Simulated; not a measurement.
# Al2O2Br2, a composed functional: a self-consistent calculation at fixed positions

Program: an electronic-structure code (development build), plane waves with its own PAW datasets. The cell is a known structure type with other elements put in, at an estimated volume. It was generated, and needn't be a real material.

## Input

Lengths are in Å, energies in eV and positions fractional. Keys for the starting density, mixing and convergence are left out.

```yaml
crystal:
  lattice:
    - [3.81165, 0.0, 0.0]
    - [0.0, 3.412815, 0.0]
    - [0.0, 0.0, 8.506795]
  atoms:
    - { symbol: Al, position: [0.25, 0.25, 0.104] }
    - { symbol: Al, position: [0.75, 0.75, 0.896] }
    - { symbol: O, position: [0.25, 0.75, 0.963] }
    - { symbol: O, position: [0.75, 0.25, 0.037] }
    - { symbol: Br, position: [0.25, 0.75, 0.328] }
    - { symbol: Br, position: [0.75, 0.25, 0.672] }
kpoints:
  mp_grid: { grid: [5, 5, 2], shift: [0.0, 0.0, 0.5] }
magnetization:
  spin_polarized: false
scf:
  occupations: { method: cold, width: 0.2479 }
  lower_state_search: "off"
hamiltonian:
  pseudopotentials: { kind: paw }
  xc: { exchange: { slater: 0.38, b88: 0.62 }, correlation: pbesol }
basis:
  ecutwfc: 420
```

## Result

- Free energy: -7680.6571 eV per cell, -1280.1095 eV per atom (its zero depends on the PAW datasets)
- Energy extrapolated to zero smearing: -7680.6571 eV per cell
- Valence electrons: 32
- k-points at the start of the run: 9
- Spin: not polarised

Electrons near each atom are the smooth valence density's integral over a sphere (radii in Å: Al 1.40, O 0.95, Br 1.40). The spheres may overlap, only waves up to 11 Å⁻¹ are summed, and the values aren't ionic charges.

| Atom | Electrons |
|---|---|
| Al 1 | 2.47 |
| Al 2 | 2.47 |
| O 3 | 5.73 |
| O 4 | 5.73 |
| Br 5 | 6.09 |
| Br 6 | 6.09 |

Long-wave Fourier components of the smooth valence density, as the integral over the cell of the density times exp(-iG·r), in electrons:

| h k l | d, Å | Re | Im |
|---|---|---|---|
| 0 0 1 | 8.507 | 9.11 | 0.00 |
| 0 0 2 | 4.253 | 4.83 | 0.00 |
| 1 0 1 | 3.478 | -4.93 | 0.00 |
| 1 0 -1 | 3.478 | 4.93 | 0.00 |
| 0 1 1 | 3.167 | 2.87 | 0.00 |
| 0 1 -1 | 3.167 | -2.87 | 0.00 |
| 1 0 2 | 2.839 | 7.41 | 0.00 |
| 1 0 -2 | 2.839 | -7.41 | 0.00 |
| 0 0 3 | 2.836 | 11.5 | 0.00 |
| 0 1 2 | 2.662 | -7.74 | 0.00 |
| 0 1 -2 | 2.662 | 7.74 | 0.00 |
| 1 1 0 | 2.543 | 11.6 | 0.00 |
| 1 -1 0 | 2.543 | -11.6 | 0.00 |
| 1 1 1 | 2.436 | 5.76 | 0.00 |

This state isn't known to be the ground state.
